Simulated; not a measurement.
# O6Tl6F2C2, a composed functional: a self-consistent calculation at fixed positions

Program: an electronic-structure code (development build), plane waves with its own PAW datasets. The cell is strained, with displaced atoms. It was generated, and needn't be a real material.

## Input

Lengths are in Å, energies in eV and positions fractional. Keys for the starting density, mixing and convergence are left out.

```yaml
crystal:
  lattice:
    - [3.711557, 6.262734, 0.000457]
    - [-3.608643, 6.26126, 0.001323]
    - [-0.0007, 0.000848, 5.921392]
  atoms:
    - { symbol: O, position: [0.672699, 0.511185, 0.25196] }
    - { symbol: O, position: [0.324891, 0.48828, 0.752058] }
    - { symbol: O, position: [0.818081, 0.165444, 0.253522] }
    - { symbol: O, position: [0.187516, 0.818832, 0.741513] }
    - { symbol: O, position: [0.01246, 0.309738, 0.252198] }
    - { symbol: O, position: [0.985945, 0.701392, 0.752502] }
    - { symbol: Tl, position: [0.249225, 0.910485, 0.242997] }
    - { symbol: Tl, position: [0.749004, 0.095665, 0.752671] }
    - { symbol: Tl, position: [0.846233, 0.743644, 0.252973] }
    - { symbol: Tl, position: [0.159458, 0.254749, 0.764954] }
    - { symbol: F, position: [0.504332, 0.004831, 0.001066] }
    - { symbol: F, position: [0.501881, 0.005856, 0.50956] }
    - { symbol: C, position: [0.827481, 0.329035, 0.249123] }
    - { symbol: C, position: [0.171243, 0.67243, 0.74913] }
    - { symbol: Tl, position: [0.404604, 0.343888, 0.256111] }
    - { symbol: Tl, position: [0.589092, 0.651551, 0.749858] }
kpoints:
  mp_grid: { grid: [3, 3, 3], shift: [0.5, 0.5, 0.0] }
magnetization:
  spin_polarized: false
scf:
  occupations: { method: gaussian, width: 0.03 }
  lower_state_search: "off"
hamiltonian:
  pseudopotentials: { kind: paw }
  xc: { exchange: r2scan, correlation: pbesol }
basis:
  ecutwfc: 500
```

## Result

- Free energy: -74383.8537 eV per cell, -4648.9909 eV per atom (its zero depends on the PAW datasets)
- Energy extrapolated to zero smearing: -74383.8537 eV per cell
- Valence electrons: 136
- k-points at the start of the run: 14
- Spin: not polarised

Electrons near each atom are the smooth valence density's integral over a sphere (radii in Å: O 0.95, Tl 1.40, F 0.96, C 1.06). The spheres may overlap, only waves up to 11 Å⁻¹ are summed, and the values aren't ionic charges.

| Atom | Electrons |
|---|---|
| O 1 | 6.05 |
| O 2 | 6.06 |
| O 3 | 6.09 |
| O 4 | 6.29 |
| O 5 | 6.00 |
| O 6 | 6.04 |
| Tl 7 | 11.15 |
| Tl 8 | 11.17 |
| Tl 9 | 11.15 |
| Tl 10 | 11.16 |
| F 11 | 6.70 |
| F 12 | 6.70 |
| C 13 | 6.47 |
| C 14 | 7.05 |
| Tl 15 | 11.16 |
| Tl 16 | 11.16 |

Long-wave Fourier components of the smooth valence density, as its integral over the cell times exp(-iG·r), in electrons:

| h k l | d, Å | Re | Im |
|---|---|---|---|
| 1 0 0 | 6.343 | -5.80 | -0.35 |
| 0 1 0 | 6.297 | 5.43 | -0.61 |
| 1 1 0 | 6.262 | -4.65 | 1.37 |
| 0 0 1 | 5.921 | 0.64 | 0.36 |
| 1 0 -1 | 4.329 | -9.17 | 0.25 |
| 1 0 1 | 4.328 | 10.2 | -1.76 |
| 0 1 1 | 4.314 | -9.42 | -0.70 |
| 0 1 -1 | 4.313 | 10.4 | -0.55 |
| 1 1 1 | 4.303 | -11.1 | -0.15 |
| 1 1 -1 | 4.302 | 9.70 | -1.46 |
| 1 -1 0 | 3.660 | -0.71 | -0.29 |
| 2 1 0 | 3.640 | 1.36 | 0.45 |
| 1 2 0 | 3.613 | -1.71 | 2.06 |
| 2 0 0 | 3.171 | -7.86 | 0.06 |

This state isn't known to be the ground state.
